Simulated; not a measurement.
# AgMg2Y, PBEsol: a self-consistent calculation at fixed positions

Program: an electronic-structure code (development build), plane waves with its own PAW datasets. The cell is a known structure type with other elements put in, then strained and with its atoms displaced. It was generated, and needn't be a real material.

## Input

Lengths are in Å, energies in eV and positions fractional. Keys for the starting density, mixing and convergence are left out.

```yaml
crystal:
  lattice:
    - [0.0135, 3.543215, 3.568802]
    - [3.596417, -0.006907, 3.589209]
    - [3.54777, 3.514974, 0.041741]
  atoms:
    - { symbol: Ag, position: [0.942131, 0.055291, 0.993438] }
    - { symbol: Mg, position: [0.278651, 0.168674, 0.333174] }
    - { symbol: Mg, position: [0.756007, 0.726728, 0.696822] }
    - { symbol: "Y", position: [0.511626, 0.493896, 0.499626] }
kpoints:
  mp_grid: { grid: [5, 4, 5], shift: [0.0, 0.0, 0.5] }
magnetization:
  spin_polarized: false
scf:
  occupations: { method: methfessel_paxton, width: 0.0134 }
  lower_state_search: "off"
hamiltonian:
  pseudopotentials: { kind: paw }
  xc: pbesol
basis:
  ecutwfc: 420
```

## Result

- Free energy: -15141.2185 eV per cell, -3785.3046 eV per atom (its zero depends on the PAW datasets)
- Energy extrapolated to zero smearing: -15141.2185 eV per cell
- Valence electrons: 50
- k-points at the start of the run: 51
- Spin: not polarised

Electrons near each atom are the smooth valence density's integral over a sphere (radii in Å: Ag 1.40, Mg 1.40, Y 1.40). The spheres may overlap, only waves up to 11 Å⁻¹ are summed, and the values aren't ionic charges.

| Atom | Electrons |
|---|---|
| Ag 1 | 18.05 |
| Mg 2 | 9.07 |
| Mg 3 | 9.05 |
| Y 4 | 8.92 |

Long-wave Fourier components of the smooth valence density, as its integral over the cell times exp(-iG·r), in electrons:

| h k l | d, Å | Re | Im |
|---|---|---|---|
| 0 1 0 | 4.130 | 10.0 | -4.49 |
| 1 1 1 | 4.120 | 13.1 | 1.75 |
| 1 0 0 | 4.099 | 6.02 | 6.04 |
| 0 0 1 | 4.056 | 1.44 | 1.24 |
| 0 1 1 | 3.565 | 5.26 | -7.46 |
| 1 1 0 | 3.558 | 5.50 | -3.31 |
| 1 0 1 | 3.532 | 5.97 | 7.78 |
| 1 2 1 | 2.541 | 26.2 | 2.60 |
| 1 -1 0 | 2.522 | 23.7 | 1.26 |
| 2 1 1 | 2.514 | 25.9 | 4.18 |
| 0 1 -1 | 2.499 | 23.7 | 0.44 |
| 1 1 2 | 2.497 | 24.3 | 1.23 |
| 1 0 -1 | 2.496 | 26.4 | 2.89 |
| 0 2 1 | 2.163 | 4.56 | -5.46 |

This state isn't known to be the ground state.
